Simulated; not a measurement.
# Rb2Cd2Br6, PBE: a self-consistent calculation at fixed positions

Program: an electronic-structure code (development build), plane waves with its own PAW datasets. The cell is a known structure type with other elements put in, then strained and with its atoms displaced. It was generated, and needn't be a real material.

## Input

Lengths are in Å, energies in eV and positions fractional. Keys for the starting density, mixing and convergence are left out.

```yaml
crystal:
  lattice:
    - [3.927225, 6.77165, -0.061564]
    - [-3.900986, 6.756501, -0.076344]
    - [0.012894, -0.069461, 6.741596]
  atoms:
    - { symbol: Rb, position: [0.294506, 0.35355, 0.62131] }
    - { symbol: Rb, position: [0.711698, 0.649735, 0.127176] }
    - { symbol: Cd, position: [0.002413, 0.999527, 0.38627] }
    - { symbol: Cd, position: [0.015746, 0.993711, 0.85332] }
    - { symbol: Br, position: [0.367571, 0.801755, 0.671898] }
    - { symbol: Br, position: [0.209282, 0.142413, 0.15091] }
    - { symbol: Br, position: [0.810179, 0.350061, 0.624868] }
    - { symbol: Br, position: [0.645598, 0.185707, 0.130447] }
    - { symbol: Br, position: [0.825993, 0.839732, 0.606653] }
    - { symbol: Br, position: [0.111414, 0.708138, 0.130334] }
kpoints:
  mp_grid: { grid: [3, 3, 3], shift: [0.0, 0.5, 0.0] }
magnetization:
  spin_polarized: false
scf:
  occupations: { method: fermi_dirac, width: 0.0177 }
  lower_state_search: "off"
hamiltonian:
  pseudopotentials: { kind: paw }
  xc: pbe
basis:
  ecutwfc: 420
```

## Result

- Free energy: -39754.4974 eV per cell, -3975.4497 eV per atom (its zero depends on the PAW datasets)
- Energy extrapolated to zero smearing: -39754.4974 eV per cell
- Valence electrons: 100
- k-points at the start of the run: 14
- Spin: not polarised

Electrons near each atom are the smooth valence density's integral over a sphere (radii in Å: Rb 1.40, Cd 1.40, Br 1.40). The spheres may overlap, only waves up to 11 Å⁻¹ are summed, and the values aren't ionic charges.

| Atom | Electrons |
|---|---|
| Rb 1 | 7.42 |
| Rb 2 | 7.42 |
| Cd 3 | 18.56 |
| Cd 4 | 18.54 |
| Br 5 | 6.05 |
| Br 6 | 6.04 |
| Br 7 | 6.04 |
| Br 8 | 6.03 |
| Br 9 | 6.07 |
| Br 10 | 6.11 |

Long-wave Fourier components of the smooth valence density, as its integral over the cell times exp(-iG·r), in electrons:

| h k l | d, Å | Re | Im |
|---|---|---|---|
| 1 0 0 | 6.787 | 35.7 | -0.40 |
| 0 1 0 | 6.764 | 33.7 | 2.26 |
| 1 1 0 | 6.763 | 32.1 | -0.29 |
| 0 0 1 | 6.740 | -2.94 | 1.90 |
| 1 1 -1 | 4.824 | -3.50 | -6.24 |
| 0 1 -1 | 4.807 | -0.36 | 2.35 |
| 1 0 -1 | 4.799 | -6.21 | 0.12 |
| 1 0 1 | 4.766 | 0.85 | 0.84 |
| 0 1 1 | 4.742 | -1.28 | 2.97 |
| 1 1 1 | 4.726 | -1.13 | 2.19 |
| 1 -1 0 | 3.914 | 33.3 | -6.69 |
| 2 1 0 | 3.914 | 32.1 | 0.86 |
| 1 2 0 | 3.900 | 33.2 | 0.40 |
| 2 1 -1 | 3.408 | -2.33 | -5.12 |

This state isn't known to be the ground state.
